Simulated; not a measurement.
# Ag4Ca4, a composed functional: a self-consistent calculation at fixed positions

Program: an electronic-structure code (development build), plane waves with its own PAW datasets. The cell is strained, with displaced atoms. It was generated, and needn't be a real material.

## Input

Lengths are in Å, energies in eV and positions fractional. Keys for the starting density, mixing and convergence are left out.

```yaml
crystal:
  lattice:
    - [4.102076, -0.107679, 4.760212]
    - [2.203639, -5.850715, -0.000975]
    - [4.096405, -0.111274, -4.755236]
  atoms:
    - { symbol: Ag, position: [0.207947, 0.099973, 0.181891] }
    - { symbol: Ag, position: [0.713731, 0.09771, 0.72692] }
    - { symbol: Ag, position: [0.027324, 0.901376, 0.454913] }
    - { symbol: Ag, position: [0.490058, 0.872157, 0.060432] }
    - { symbol: Ca, position: [0.029381, 0.759179, 0.063957] }
    - { symbol: Ca, position: [0.62522, 0.682154, 0.545151] }
    - { symbol: Ca, position: [0.144929, 0.31397, 0.667843] }
    - { symbol: Ca, position: [0.671141, 0.321305, 0.194878] }
kpoints:
  mp_grid: { grid: [2, 2, 2], shift: [0, 0, 0] }
magnetization:
  spin_polarized: false
scf:
  occupations: { method: fermi_dirac }
hamiltonian:
  pseudopotentials: { kind: paw }
  xc:
    exchange: pbe
    correlation: pbe
    exx: [{ coeff: 0.38, omega: 0.512 }, { coeff: 0.138 }]
basis:
  ecutwfc: 420
```

## Result

The hybrid ran on the mesh above. Its free energy and density were then corrected to a 3×3×3 mesh, by adding the change that a PBE run showed between the two meshes.

- Free energy: -37652.9608 eV per cell, -4706.6201 eV per atom (its zero depends on the PAW datasets)
- Valence electrons: 116
- k-points at the start of the run: 8
- Spin: not polarised

Electrons near each atom are the smooth valence density's integral over a sphere (radii in Å: Ag 1.40, Ca 1.40). The spheres may overlap, only waves up to 11 Å⁻¹ are summed, and the values aren't ionic charges.

| Atom | Electrons |
|---|---|
| Ag 1 | 18.37 |
| Ag 2 | 18.09 |
| Ag 3 | 18.21 |
| Ag 4 | 18.27 |
| Ca 5 | 8.43 |
| Ca 6 | 8.35 |
| Ca 7 | 8.30 |
| Ca 8 | 8.33 |

Long-wave Fourier components of the smooth valence density, as the integral over the cell of the density times exp(-iG·r), in electrons:

| h k l | d, Å | Re | Im |
|---|---|---|---|
| 1 0 0 | 5.940 | 3.83 | 1.28 |
| 0 0 1 | 5.932 | 2.48 | -11.2 |
| 0 1 0 | 5.790 | 43.5 | 3.06 |
| 1 1 0 | 4.936 | 3.85 | -6.78 |
| 0 1 1 | 4.935 | 13.3 | -6.51 |
| 1 0 -1 | 4.758 | 1.97 | -5.28 |
| 1 1 1 | 3.927 | -38.1 | -14.5 |
| 1 0 1 | 3.798 | -37.8 | -10.2 |
| 1 -1 -1 | 3.677 | 7.17 | 12.6 |
| 1 1 -1 | 3.674 | 6.76 | -8.41 |
| 1 -1 0 | 3.644 | 4.48 | -3.67 |
| 0 1 -1 | 3.641 | -2.95 | 6.81 |
| 2 1 0 | 3.030 | -5.29 | 32.5 |
| 0 1 2 | 3.027 | -6.61 | 32.5 |

This state isn't known to be the ground state.
